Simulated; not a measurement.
# Cu2O4H4TiS2Li, LDA: a self-consistent calculation at fixed positions

Program: an electronic-structure code (development build), plane waves with its own PAW datasets. The cell is a stack of two films. It was generated, and needn't be a real material.

## Input

Lengths are in Å, energies in eV and positions fractional. Keys for the starting density, mixing and convergence are left out.

```yaml
crystal:
  lattice:
    - [5.852152, -0.048426, 0.079757]
    - [0.421693, -3.283775, -0.007674]
    - [0.111635, 0.03393, 8.111171]
  atoms:
    - { symbol: Cu, position: [0.973006, 0.028161, 0.448462] }
    - { symbol: Cu, position: [0.697112, 0.69168, 0.159906] }
    - { symbol: O, position: [0.204919, 0.38249, 0.440175] }
    - { symbol: O, position: [0.448084, 0.307184, 0.158231] }
    - { symbol: O, position: [0.721074, 0.63041, 0.462755] }
    - { symbol: O, position: [0.932936, 0.033278, 0.184014] }
    - { symbol: H, position: [0.320792, 0.361898, 0.352086] }
    - { symbol: H, position: [0.345143, 0.320469, 0.08524] }
    - { symbol: H, position: [0.53025, 0.744528, 0.466943] }
    - { symbol: H, position: [0.13103, 0.936618, 0.20449] }
    - { symbol: Ti, position: [0.83249, 0.671446, 0.771628] }
    - { symbol: S, position: [0.083448, 0.122181, 0.900822] }
    - { symbol: S, position: [0.588631, 0.117993, 0.630519] }
    - { symbol: Li, position: [0.346287, 0.650761, 0.760192] }
kpoints:
  mp_grid: { grid: [3, 6, 3], shift: [0.0, 0.0, 0.0] }
magnetization:
  spin_polarized: false
scf:
  occupations: { method: fermi_dirac }
  lower_state_search: "off"
hamiltonian:
  pseudopotentials: { kind: paw }
  xc: lda
basis:
  ecutwfc: 420
```

## Result

- Free energy: -19782.0693 eV per cell, -1413.0050 eV per atom (its zero depends on the PAW datasets)
- Energy extrapolated to zero smearing: -19781.9726 eV per cell
- Valence electrons: 93
- k-points at the start of the run: 28
- Spin: not polarised

Electrons near each atom are the smooth valence density's integral over a sphere (radii in Å: Cu 1.40, O 0.95, H 0.66, Ti 1.40, S 1.32, Li 1.40). The spheres may overlap, only waves up to 11 Å⁻¹ are summed, and the values aren't ionic charges.

| Atom | Electrons |
|---|---|
| Cu 1 | 18.64 |
| Cu 2 | 18.46 |
| O 3 | 5.76 |
| O 4 | 5.86 |
| O 5 | 5.63 |
| O 6 | 5.60 |
| H 7 | 1.05 |
| H 8 | 1.40 |
| H 9 | 0.73 |
| H 10 | 0.64 |
| Ti 11 | 10.90 |
| S 12 | 5.30 |
| S 13 | 5.47 |
| Li 14 | 2.99 |

Long-wave Fourier components of the smooth valence density, as its integral over the cell times exp(-iG·r), in electrons:

| h k l | d, Å | Re | Im |
|---|---|---|---|
| 0 0 1 | 8.109 | -11.0 | -16.4 |
| 1 0 0 | 5.797 | 14.5 | 25.0 |
| 1 0 1 | 4.780 | -6.96 | 4.61 |
| 1 0 -1 | 4.654 | -19.4 | 1.06 |
| 0 0 2 | 4.054 | -0.83 | -5.15 |
| 1 0 2 | 3.367 | 24.6 | 11.6 |
| 0 1 0 | 3.280 | 5.19 | 10.2 |
| 1 0 -2 | 3.279 | -3.08 | -29.7 |
| 0 1 -1 | 3.050 | -9.81 | 9.52 |
| 1 1 0 | 3.037 | -4.12 | -4.72 |
| 0 1 1 | 3.032 | -9.42 | 4.10 |
| 2 0 0 | 2.898 | -1.08 | 1.55 |
| 1 1 1 | 2.850 | -14.9 | -6.23 |
| 1 1 -1 | 2.837 | -7.92 | -1.16 |

This state isn't known to be the ground state.
